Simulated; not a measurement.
# Rh8Ho4, PBE: a self-consistent calculation at fixed positions

Program: an electronic-structure code (development build), plane waves with its own PAW datasets. The cell matches entry 1522391 of the Crystallography Open Database, at 0.997 times its volume per atom.

## Input

Lengths are in Å, energies in eV and positions fractional. Keys for the starting density, mixing and convergence are left out.

```yaml
crystal:
  lattice:
    - [3.70863243, 3.70863243, 7.41726486]
    - [7.41726486, 3.70863243, 3.70863243]
    - [3.70863243, 7.41726486, 3.70863243]
  atoms:
    - { symbol: Rh, position: [0.3125, 0.3125, 0.3125], spin: 1.0 }
    - { symbol: Rh, position: [0.8125, 0.8125, 0.8125], spin: 1.0 }
    - { symbol: Rh, position: [0.0625, 0.5625, 0.0625], spin: 1.0 }
    - { symbol: Rh, position: [0.5625, 0.0625, 0.5625], spin: 1.0 }
    - { symbol: Rh, position: [0.0625, 0.5625, 0.5625], spin: 1.0 }
    - { symbol: Rh, position: [0.5625, 0.0625, 0.0625], spin: 1.0 }
    - { symbol: Rh, position: [0.0625, 0.0625, 0.5625], spin: 1.0 }
    - { symbol: Rh, position: [0.5625, 0.5625, 0.0625], spin: 1.0 }
    - { symbol: Ho, position: [0.0, 0.0, 0.0], spin: 4.0 }
    - { symbol: Ho, position: [0.5, 0.5, 0.5], spin: 4.0 }
    - { symbol: Ho, position: [0.125, 0.125, 0.125], spin: 4.0 }
    - { symbol: Ho, position: [0.625, 0.625, 0.625], spin: 4.0 }
kpoints:
  mp_grid: { grid: [4, 4, 4], shift: [0.0, 0.0, 0.0] }
magnetization:
  spin_polarized: true
scf:
  occupations: { method: fermi_dirac }
hamiltonian:
  pseudopotentials: { kind: paw }
  xc: pbe
basis:
  ecutwfc: 420
```

## Result

- Free energy: -96508.0131 eV per cell, -8042.3344 eV per atom (its zero depends on the PAW datasets)
- Energy extrapolated to zero smearing: -96507.7348 eV per cell
- Valence electrons: 220
- k-points at the start of the run: 36 (the crystal's symmetry wasn't imposed)
- Spin: collinear

Electrons near each atom are the smooth valence density's integral over a sphere (radii in Å: Rh 1.40, Ho 1.40). The spheres may overlap, only waves up to 11 Å⁻¹ are summed, and the values aren't ionic charges. The spin moments are the program's own, from other spheres that don't overlap.

| Atom | Electrons | Spin moment, μB |
|---|---|---|
| Rh 1 | 16.48 | 0.02 |
| Rh 2 | 16.48 | 0.02 |
| Rh 3 | 16.48 | 0.03 |
| Rh 4 | 16.48 | 0.03 |
| Rh 5 | 16.48 | 0.02 |
| Rh 6 | 16.48 | 0.02 |
| Rh 7 | 16.48 | 0.03 |
| Rh 8 | 16.48 | 0.03 |
| Ho 9 | 18.99 | 3.71 |
| Ho 10 | 18.99 | 3.71 |
| Ho 11 | 18.99 | 3.71 |
| Ho 12 | 18.99 | 3.71 |

Long-wave Fourier components of the smooth valence density, as its integral over the cell times exp(-iG·r), in electrons:

| h k l | d, Å | Re | Im |
|---|---|---|---|
| 1 0 1 | 4.282 | -5.11 | 5.10 |
| 1 1 0 | 4.282 | -5.10 | 5.11 |
| 0 1 1 | 4.282 | -5.11 | 5.11 |
| 2 2 2 | 4.282 | -5.11 | -5.11 |
| 1 0 -1 | 2.622 | 48.5 | 0.00 |
| 0 1 -1 | 2.622 | 48.5 | 0.00 |
| 1 -1 0 | 2.622 | 48.5 | 0.00 |
| 2 3 3 | 2.622 | 48.5 | 0.00 |
| 3 2 3 | 2.622 | 48.5 | 0.00 |
| 3 3 2 | 2.622 | 48.5 | 0.00 |
| 3 1 2 | 2.236 | 43.3 | 43.3 |
| 3 2 1 | 2.236 | 43.3 | 43.3 |
| 0 0 2 | 2.236 | 43.3 | -43.3 |
| 2 0 0 | 2.236 | 43.3 | -43.3 |

This state isn't known to be the ground state. An open f shell has many self-consistent states, and a run often ends in a higher one.
